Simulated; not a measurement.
# Al4O6, r2SCAN: a self-consistent calculation at fixed positions

Program: an electronic-structure code (development build), plane waves with its own PAW datasets. The cell matches entry 1010951 of the Crystallography Open Database, at 1.040 times its volume per atom.

## Input

Lengths are in Å, energies in eV and positions fractional. Keys for the starting density, mixing and convergence are left out.

```yaml
crystal:
  lattice:
    - [5.19820827, 0.0, 0.0]
    - [2.9614689, 4.27212669, 0.0]
    - [2.9614689, 1.55052521, 3.98082437]
  atoms:
    - { symbol: Al, position: [0.35, 0.35, 0.35] }
    - { symbol: Al, position: [0.15, 0.15, 0.15] }
    - { symbol: Al, position: [0.65, 0.65, 0.65] }
    - { symbol: Al, position: [0.85, 0.85, 0.85] }
    - { symbol: O, position: [0.95, 0.55, 0.25] }
    - { symbol: O, position: [0.25, 0.95, 0.55] }
    - { symbol: O, position: [0.55, 0.25, 0.95] }
    - { symbol: O, position: [0.05, 0.45, 0.75] }
    - { symbol: O, position: [0.75, 0.05, 0.45] }
    - { symbol: O, position: [0.45, 0.75, 0.05] }
kpoints:
  mp_grid: { grid: [5, 5, 5], shift: [0.5, 0.5, 0.5] }
magnetization:
  spin_polarized: false
scf:
  occupations: { method: fermi_dirac }
  lower_state_search: "off"
hamiltonian:
  pseudopotentials: { kind: paw }
  xc: r2scan
basis:
  ecutwfc: 500
```

## Result

- Free energy: -5590.4389 eV per cell, -559.0439 eV per atom (its zero depends on the PAW datasets)
- Energy extrapolated to zero smearing: -5590.4389 eV per cell
- Valence electrons: 48
- k-points at the start of the run: 19
- Spin: not polarised

Electrons near each atom are the smooth valence density's integral over a sphere (radii in Å: Al 1.40, O 0.95). The spheres may overlap, only waves up to 11 Å⁻¹ are summed, and the values aren't ionic charges.

| Atom | Electrons |
|---|---|
| Al 1 | 3.62 |
| Al 2 | 3.62 |
| Al 3 | 3.62 |
| Al 4 | 3.62 |
| O 5 | 5.92 |
| O 6 | 5.92 |
| O 7 | 5.92 |
| O 8 | 5.92 |
| O 9 | 5.92 |
| O 10 | 5.92 |

Long-wave Fourier components of the smooth valence density, as its integral over the cell times exp(-iG·r), in electrons:

| h k l | d, Å | Re | Im |
|---|---|---|---|
| 0 1 1 | 3.527 | -4.73 | 0.00 |
| 1 0 1 | 3.527 | -4.73 | 0.00 |
| 1 1 0 | 3.527 | -4.73 | 0.00 |
| 1 1 2 | 2.586 | 2.63 | 0.00 |
| 1 2 1 | 2.586 | 2.63 | 0.00 |
| 2 1 1 | 2.586 | 2.63 | 0.00 |
| 0 1 -1 | 2.411 | -10.6 | 0.00 |
| 1 0 -1 | 2.411 | -10.6 | 0.00 |
| 1 -1 0 | 2.411 | -10.6 | 0.00 |
| 2 2 2 | 2.195 | -20.9 | 0.00 |
| 0 1 2 | 2.113 | 16.6 | 0.00 |
| 0 2 1 | 2.113 | -16.6 | 0.00 |
| 1 0 2 | 2.113 | -16.6 | 0.00 |
| 1 2 0 | 2.113 | 16.6 | 0.00 |

This state isn't known to be the ground state.
